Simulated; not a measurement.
# B3N6LiSr4, a composed functional: a self-consistent calculation at fixed positions

Program: an electronic-structure code (development build), plane waves with its own PAW datasets. The cell matches entry 8103449 of the Crystallography Open Database, at 0.989 times its volume per atom.

## Input

Lengths are in Å, energies in eV and positions fractional. Keys for the starting density, mixing and convergence are left out.

```yaml
crystal:
  lattice:
    - [-3.71429, 3.71429, 3.71429]
    - [3.71429, -3.71429, 3.71429]
    - [3.71429, 3.71429, -3.71429]
  atoms:
    - { symbol: B, position: [0.0, 0.5, 0.5] }
    - { symbol: B, position: [0.5, 0.0, 0.5] }
    - { symbol: B, position: [0.5, 0.5, 0.0] }
    - { symbol: "N", position: [0.0, 0.3179, 0.3179] }
    - { symbol: "N", position: [0.3179, 0.0, 0.3179] }
    - { symbol: "N", position: [0.0, 0.6821, 0.6821] }
    - { symbol: "N", position: [0.6821, 0.0, 0.6821] }
    - { symbol: "N", position: [0.3179, 0.3179, 0.0] }
    - { symbol: "N", position: [0.6821, 0.6821, 0.0] }
    - { symbol: Li, position: [0.0, 0.0, 0.0] }
    - { symbol: Sr, position: [0.5, 0.5, 0.5] }
    - { symbol: Sr, position: [0.5, 0.0, 0.0] }
    - { symbol: Sr, position: [0.0, 0.0, 0.5] }
    - { symbol: Sr, position: [0.0, 0.5, 0.0] }
kpoints:
  mp_grid: { grid: [4, 4, 4], shift: [0.5, 0.5, 0.5] }
magnetization:
  spin_polarized: false
scf:
  occupations: { method: cold, width: 0.2531 }
  lower_state_search: "off"
hamiltonian:
  pseudopotentials: { kind: paw }
  xc: { exchange: { slater: 0.3, rpw86: 0.7 }, correlation: lda }
basis:
  ecutwfc: 420
```

## Result

- Free energy: -17315.3741 eV per cell, -1236.8124 eV per atom (its zero depends on the PAW datasets)
- Energy extrapolated to zero smearing: -17315.3741 eV per cell
- Valence electrons: 82
- k-points at the start of the run: 6
- Spin: not polarised

Electrons near each atom are the smooth valence density's integral over a sphere (radii in Å: B 1.15, N 1.02, Li 1.40, Sr 1.40). The spheres may overlap, only waves up to 11 Å⁻¹ are summed, and the values aren't ionic charges.

| Atom | Electrons |
|---|---|
| B 1 | 4.37 |
| B 2 | 4.37 |
| B 3 | 4.37 |
| N 4 | 5.11 |
| N 5 | 5.11 |
| N 6 | 5.11 |
| N 7 | 5.11 |
| N 8 | 5.11 |
| N 9 | 5.11 |
| Li 10 | 2.76 |
| Sr 11 | 8.10 |
| Sr 12 | 8.10 |
| Sr 13 | 8.10 |
| Sr 14 | 8.10 |

Long-wave Fourier components of the smooth valence density, as its integral over the cell times exp(-iG·r), in electrons:

| h k l | d, Å | Re | Im |
|---|---|---|---|
| 0 0 1 | 5.253 | 1.87 | 0.00 |
| 0 1 0 | 5.253 | 1.87 | 0.00 |
| 0 1 -1 | 5.253 | 1.87 | 0.00 |
| 1 0 0 | 5.253 | 1.87 | 0.00 |
| 1 0 -1 | 5.253 | 1.87 | 0.00 |
| 1 -1 0 | 5.253 | 1.87 | 0.00 |
| 1 1 -1 | 3.714 | -5.08 | 0.00 |
| 1 -1 1 | 3.714 | -5.08 | 0.00 |
| 1 -1 -1 | 3.714 | -5.08 | 0.00 |
| 0 1 1 | 3.033 | -10.3 | 0.00 |
| 0 1 -2 | 3.033 | -10.3 | 0.00 |
| 0 2 -1 | 3.033 | -10.3 | 0.00 |
| 1 0 1 | 3.033 | -10.3 | 0.00 |
| 1 0 -2 | 3.033 | -10.3 | 0.00 |

This state isn't known to be the ground state.
